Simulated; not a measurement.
# PrKTe2, a composed functional: a self-consistent calculation at fixed positions

Program: an electronic-structure code (development build), plane waves with its own PAW datasets. The cell matches entry 1533751 of the Crystallography Open Database, at 0.970 times its volume per atom.

## Input

Lengths are in Å, energies in eV and positions fractional. Keys for the starting density, mixing and convergence are left out.

```yaml
crystal:
  lattice:
    - [4.551174, 0.0, 0.0]
    - [-2.275587, 3.941434, 0.0]
    - [0.0, -2.627619, 8.051073]
  atoms:
    - { symbol: Pr, position: [0.0, 0.0, 0.0] }
    - { symbol: K, position: [0.5, 0.0, 0.5] }
    - { symbol: Te, position: [0.26121, 0.52242, 0.78363] }
    - { symbol: Te, position: [0.73879, 0.47758, 0.21637] }
kpoints:
  mp_grid: { grid: [5, 5, 3], shift: [0.0, 0.5, 0.5] }
magnetization:
  spin_polarized: false
scf:
  occupations: { method: fermi_dirac, width: 0.0557 }
  lower_state_search: "off"
hamiltonian:
  pseudopotentials: { kind: paw }
  xc:
    exchange: { pbe: { weight: 1.0, kappa: 0.506, mu: 0.1282 } }
    correlation: lda
basis:
  ecutwfc: 420
```

## Result

- Free energy: -22340.2365 eV per cell, -5585.0591 eV per atom (its zero depends on the PAW datasets)
- Energy extrapolated to zero smearing: -22340.1129 eV per cell
- Valence electrons: 54
- k-points at the start of the run: 24
- Spin: not polarised

Electrons near each atom are the smooth valence density's integral over a sphere (radii in Å: Pr 1.40, K 1.40, Te 1.40). The spheres may overlap, only waves up to 11 Å⁻¹ are summed, and the values aren't ionic charges.

| Atom | Electrons |
|---|---|
| Pr 1 | 10.39 |
| K 2 | 7.85 |
| Te 3 | 14.27 |
| Te 4 | 14.27 |

Long-wave Fourier components of the smooth valence density, as its integral over the cell times exp(-iG·r), in electrons:

| h k l | d, Å | Re | Im |
|---|---|---|---|
| 0 0 1 | 8.051 | 9.40 | 0.00 |
| 0 0 2 | 4.026 | -7.40 | 0.00 |
| 0 1 -1 | 3.890 | -0.23 | 0.00 |
| 1 0 0 | 3.890 | -0.23 | 0.00 |
| 1 -1 0 | 3.890 | -0.23 | 0.00 |
| 0 1 0 | 3.747 | -8.97 | 0.00 |
| 1 0 -1 | 3.747 | -8.97 | 0.00 |
| 1 -1 1 | 3.747 | -8.97 | 0.00 |
| 0 1 -2 | 3.300 | 31.5 | 0.00 |
| 1 0 1 | 3.300 | 31.5 | 0.00 |
| 1 -1 -1 | 3.300 | 31.5 | 0.00 |
| 0 1 1 | 3.054 | -6.00 | 0.00 |
| 1 0 -2 | 3.054 | -6.00 | 0.00 |
| 1 -1 2 | 3.054 | -6.00 | 0.00 |

This state isn't known to be the ground state.
